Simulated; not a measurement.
# SnVFe2, PBE: a self-consistent calculation at fixed positions

Program: an electronic-structure code (development build), plane waves with its own PAW datasets. The cell is strained, with displaced atoms. It was generated, and needn't be a real material.

## Input

Lengths are in Å, energies in eV and positions fractional. Keys for the starting density, mixing and convergence are left out.

```yaml
crystal:
  lattice:
    - [0.050002, 3.071201, 2.970784]
    - [2.956095, -0.006643, 3.027429]
    - [3.03559, 3.20734, -0.086137]
  atoms:
    - { symbol: Sn, position: [0.92618, 0.047485, 0.076753] }
    - { symbol: V, position: [0.52729, 0.473967, 0.492193] }
    - { symbol: Fe, position: [0.23255, 0.232745, 0.347594] }
    - { symbol: Fe, position: [0.824826, 0.792624, 0.734005] }
kpoints:
  mp_grid: { grid: [5, 5, 5], shift: [0.5, 0.0, 0.0] }
magnetization:
  spin_polarized: false
scf:
  occupations: { method: fermi_dirac }
  lower_state_search: "off"
hamiltonian:
  pseudopotentials: { kind: paw }
  xc: pbe
basis:
  ecutwfc: 420
```

## Result

- Free energy: -17896.2344 eV per cell, -4474.0586 eV per atom (its zero depends on the PAW datasets)
- Energy extrapolated to zero smearing: -17896.1554 eV per cell
- Valence electrons: 59
- k-points at the start of the run: 63
- Spin: not polarised

Electrons near each atom are the smooth valence density's integral over a sphere (radii in Å: Sn 1.40, V 1.40, Fe 1.40). The spheres may overlap, only waves up to 11 Å⁻¹ are summed, and the values aren't ionic charges.

| Atom | Electrons |
|---|---|
| Sn 1 | 12.73 |
| V 2 | 12.44 |
| Fe 3 | 16.05 |
| Fe 4 | 16.01 |

Long-wave Fourier components of the smooth valence density, as the integral over the cell of the density times exp(-iG·r), in electrons:

| h k l | d, Å | Re | Im |
|---|---|---|---|
| 0 0 1 | 3.635 | -9.67 | -2.63 |
| 0 1 0 | 3.511 | 4.39 | -4.62 |
| 1 1 1 | 3.505 | -3.11 | -1.79 |
| 1 0 0 | 3.430 | 6.10 | 4.36 |
| 1 0 1 | 3.138 | -4.28 | 8.80 |
| 1 1 0 | 3.040 | -3.26 | 6.64 |
| 0 1 1 | 2.969 | -7.47 | 3.54 |
| 0 1 -1 | 2.235 | 27.9 | 4.62 |
| 1 1 2 | 2.203 | 23.2 | -16.1 |
| 2 1 1 | 2.135 | 24.1 | -10.4 |
| 1 0 -1 | 2.133 | 23.4 | 4.29 |
| 1 2 1 | 2.115 | 24.4 | -11.5 |
| 1 -1 0 | 2.113 | 27.1 | 0.12 |
| 1 0 2 | 1.926 | 4.04 | -6.22 |

This state isn't known to be the ground state. Spin polarisation was switched off, and a magnetic state may lie much lower.
